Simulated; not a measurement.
# CuC2H6, r2SCAN: a self-consistent calculation at fixed positions

Program: an electronic-structure code (development build), plane waves with its own PAW datasets. The system is an isolated atom, molecule or cluster in a periodic box.

## Input

Lengths are in Å, energies in eV and positions fractional. Keys for the starting density, mixing and convergence are left out.

```yaml
crystal:
  lattice:
    - [14.016748, 0.0, 0.0]
    - [0.0, 13.031567, 0.0]
    - [0.0, 0.0, 13.00399]
  atoms:
    - { symbol: Cu, position: [0.501933815, 0.495830827, 0.503415684] }
    - { symbol: C, position: [0.396461135, 0.561208813, 0.574279171] }
    - { symbol: H, position: [0.414405946, 0.639614703, 0.593938567] }
    - { symbol: H, position: [0.335055268, 0.563633884, 0.510714416] }
    - { symbol: H, position: [0.377861077, 0.518859216, 0.638850451] }
    - { symbol: C, position: [0.608580911, 0.429418961, 0.435645052] }
    - { symbol: H, position: [0.664944732, 0.480451023, 0.429204032] }
    - { symbol: H, position: [0.628872524, 0.360385297, 0.479309135] }
    - { symbol: H, position: [0.593521294, 0.405754317, 0.361149549] }
kpoints:
  mp_grid: { grid: [1, 1, 1], shift: [0.0, 0.0, 0.0] }
magnetization:
  spin_polarized: false
scf:
  occupations: { method: fermi_dirac }
  lower_state_search: "off"
hamiltonian:
  pseudopotentials: { kind: paw }
  xc: r2scan
basis:
  ecutwfc: 500
```

## Result

- Free energy: -7227.3332 eV per cell, -803.0370 eV per atom (its zero depends on the PAW datasets)
- Energy extrapolated to zero smearing: -7227.2201 eV per cell
- Valence electrons: 33
- k-points at the start of the run: 1
- Spin: not polarised

Electrons near each atom are the smooth valence density's integral over a sphere (radii in Å: Cu 1.40, C 1.06, H 0.66). The spheres may overlap, only waves up to 11 Å⁻¹ are summed, and the values aren't ionic charges.

| Atom | Electrons |
|---|---|
| Cu 1 | 18.59 |
| C 2 | 4.36 |
| H 3 | 0.88 |
| H 4 | 0.75 |
| H 5 | 0.94 |
| C 6 | 4.51 |
| H 7 | 0.94 |
| H 8 | 0.86 |
| H 9 | 0.94 |

Long-wave Fourier components of the smooth valence density, as its integral over the cell times exp(-iG·r), in electrons:

| h k l | d, Å | Re | Im |
|---|---|---|---|
| 1 0 0 | 14.017 | -28.9 | 0.41 |
| 0 1 0 | 13.032 | -30.7 | -0.88 |
| 0 0 1 | 13.004 | -30.6 | 0.68 |
| 1 1 0 | 9.544 | 30.7 | 0.48 |
| 1 -1 0 | 9.544 | 23.5 | -0.97 |
| 1 0 1 | 9.533 | 30.7 | -1.19 |
| 1 0 -1 | 9.533 | 23.3 | 0.19 |
| 0 1 1 | 9.205 | 26.2 | 0.19 |
| 0 1 -1 | 9.205 | 31.0 | 1.51 |
| 1 1 1 | 7.694 | -30.0 | 0.23 |
| 1 1 -1 | 7.694 | -27.2 | -0.97 |
| 1 -1 1 | 7.694 | -27.3 | 1.77 |
| 1 -1 -1 | 7.694 | -17.3 | 0.32 |
| 2 0 0 | 7.008 | 19.5 | -0.57 |

This state isn't known to be the ground state.
